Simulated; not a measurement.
# Zn2CoS2, PBE0: a self-consistent calculation at fixed positions

Program: an electronic-structure code (development build), plane waves with its own PAW datasets. The cell is a known structure type with other elements put in, then strained and with its atoms displaced. It was generated, and needn't be a real material.

## Input

Lengths are in Å, energies in eV and positions fractional. Keys for the starting density, mixing and convergence are left out.

```yaml
crystal:
  lattice:
    - [0.008115, 0.000655, 2.973276]
    - [3.887915, -2.942256, 1.496582]
    - [3.86839, 2.927156, -1.475402]
  atoms:
    - { symbol: Zn, position: [0.533659, 0.673582, 0.672642] }
    - { symbol: Zn, position: [0.49143, 0.31123, 0.316173] }
    - { symbol: Co, position: [8.9e-05, 0.999778, 0.98256], spin: 3.0 }
    - { symbol: S, position: [0.711304, 0.77835, 0.213033] }
    - { symbol: S, position: [0.30989, 0.193114, 0.786462] }
kpoints:
  mp_grid: { grid: [4, 2, 2], shift: [0, 0, 0] }
magnetization:
  spin_polarized: true
scf:
  occupations: { method: methfessel_paxton, width: 0.0336 }
hamiltonian:
  pseudopotentials: { kind: paw }
  xc: pbe0
basis:
  ecutwfc: 420
```

## Result

The hybrid ran on the mesh above. Its free energy and density were then corrected to a 7×4×4 mesh, by adding the change that a PBE run showed between the two meshes.

- Free energy: -13565.0227 eV per cell, -2713.0045 eV per atom (its zero depends on the PAW datasets)
- Valence electrons: 53
- k-points at the start of the run: 12
- Spin: collinear
- Total spin moment of the cell: about -0.4 μB

Electrons near each atom are the smooth valence density's integral over a sphere (radii in Å: Zn 1.40, Co 1.39, S 1.32). The spheres may overlap, only waves up to 11 Å⁻¹ are summed, and the values aren't ionic charges. The spin moments are the program's own, from other spheres that don't overlap.

| Atom | Electrons | Spin moment, μB |
|---|---|---|
| Zn 1 | 11.08 | 0.01 |
| Zn 2 | 11.08 | 0.01 |
| Co 3 | 18.89 | 0.08 |
| S 4 | 6.05 | 0.00 |
| S 5 | 6.43 | 0.00 |

Long-wave Fourier components of the smooth valence density, as its integral over the cell times exp(-iG·r), in electrons:

| h k l | d, Å | Re | Im |
|---|---|---|---|
| 0 1 0 | 4.689 | 8.70 | -0.18 |
| 0 0 1 | 4.672 | 7.96 | 1.32 |
| 0 1 1 | 3.878 | 9.36 | 1.24 |
| 0 1 -1 | 2.935 | 24.7 | -1.56 |
| 1 1 0 | 2.781 | 12.4 | -0.25 |
| 1 0 -1 | 2.771 | 16.4 | -2.05 |
| 1 0 0 | 2.653 | -4.72 | 1.31 |
| 1 1 -1 | 2.652 | -4.29 | -0.29 |
| 0 2 1 | 2.369 | 25.8 | 3.22 |
| 0 1 2 | 2.363 | 25.4 | 4.14 |
| 0 2 0 | 2.345 | -0.97 | -1.35 |
| 0 0 2 | 2.336 | -0.97 | 1.76 |
| 1 2 0 | 2.196 | 20.2 | 0.13 |
| 1 1 1 | 2.193 | 19.8 | 1.18 |

This state isn't known to be the ground state. A hybrid can settle in a wrong state on a partly filled d or f shell, so these values are doubtful.
